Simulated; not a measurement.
# BaLuCo2O5, a composed functional: a self-consistent calculation at fixed positions

Program: an electronic-structure code (development build), plane waves with its own PAW datasets. The cell is a known structure type with other elements put in, at an estimated volume. It was generated, and needn't be a real material.

## Input

Lengths are in Å, energies in eV and positions fractional. Keys for the starting density, mixing and convergence are left out.

```yaml
crystal:
  lattice:
    - [3.84114, 0.0, 0.0]
    - [0.0, 3.84114, 0.0]
    - [0.0, 0.0, 7.403891]
  atoms:
    - { symbol: Ba, position: [0.0, 0.0, 0.0] }
    - { symbol: Lu, position: [0.0, 0.0, 0.5] }
    - { symbol: Co, position: [0.5, 0.5, 0.2593] }
    - { symbol: Co, position: [0.5, 0.5, 0.7407] }
    - { symbol: O, position: [0.5, 0.5, 0.0] }
    - { symbol: O, position: [0.0, 0.5, 0.3122] }
    - { symbol: O, position: [0.5, 0.0, 0.3122] }
    - { symbol: O, position: [0.0, 0.5, 0.6878] }
    - { symbol: O, position: [0.5, 0.0, 0.6878] }
kpoints:
  mp_grid: { grid: [5, 5, 3], shift: [0.0, 0.0, 0.5] }
magnetization:
  spin_polarized: false
scf:
  occupations: { method: fermi_dirac }
  lower_state_search: "off"
hamiltonian:
  pseudopotentials: { kind: paw }
  xc:
    exchange: { pbe: { weight: 1.0, kappa: 0.676, mu: 0.1725 } }
    correlation: { pbe: { weight: 1.0, beta: 0.0661 } }
basis:
  ecutwfc: 420
```

## Result

- Free energy: -33601.7892 eV per cell, -3733.5321 eV per atom (its zero depends on the PAW datasets)
- Energy extrapolated to zero smearing: -33601.6617 eV per cell
- Valence electrons: 99
- k-points at the start of the run: 12
- Spin: not polarised

Electrons near each atom are the smooth valence density's integral over a sphere (radii in Å: Ba 1.40, Lu 1.40, Co 1.39, O 0.95). The spheres may overlap, only waves up to 11 Å⁻¹ are summed, and the values aren't ionic charges.

| Atom | Electrons |
|---|---|
| Ba 1 | 7.43 |
| Lu 2 | 22.96 |
| Co 3 | 17.30 |
| Co 4 | 17.30 |
| O 5 | 5.66 |
| O 6 | 5.67 |
| O 7 | 5.67 |
| O 8 | 5.67 |
| O 9 | 5.67 |

Long-wave Fourier components of the smooth valence density, as its integral over the cell times exp(-iG·r), in electrons:

| h k l | d, Å | Re | Im |
|---|---|---|---|
| 0 0 1 | 7.404 | -19.8 | 0.00 |
| 0 1 0 | 3.841 | -8.33 | 0.00 |
| 1 0 0 | 3.841 | -8.33 | 0.00 |
| 0 0 2 | 3.702 | -12.4 | 0.00 |
| 0 1 1 | 3.410 | -17.5 | 0.00 |
| 0 1 -1 | 3.410 | -17.5 | 0.00 |
| 1 0 1 | 3.410 | -17.5 | 0.00 |
| 1 0 -1 | 3.410 | -17.5 | 0.00 |
| 1 1 0 | 2.716 | 30.1 | 0.00 |
| 1 -1 0 | 2.716 | 30.1 | 0.00 |
| 0 1 2 | 2.666 | 37.8 | 0.00 |
| 0 1 -2 | 2.666 | 37.8 | 0.00 |
| 1 0 2 | 2.666 | 37.8 | 0.00 |
| 1 0 -2 | 2.666 | 37.8 | 0.00 |

This state isn't known to be the ground state.
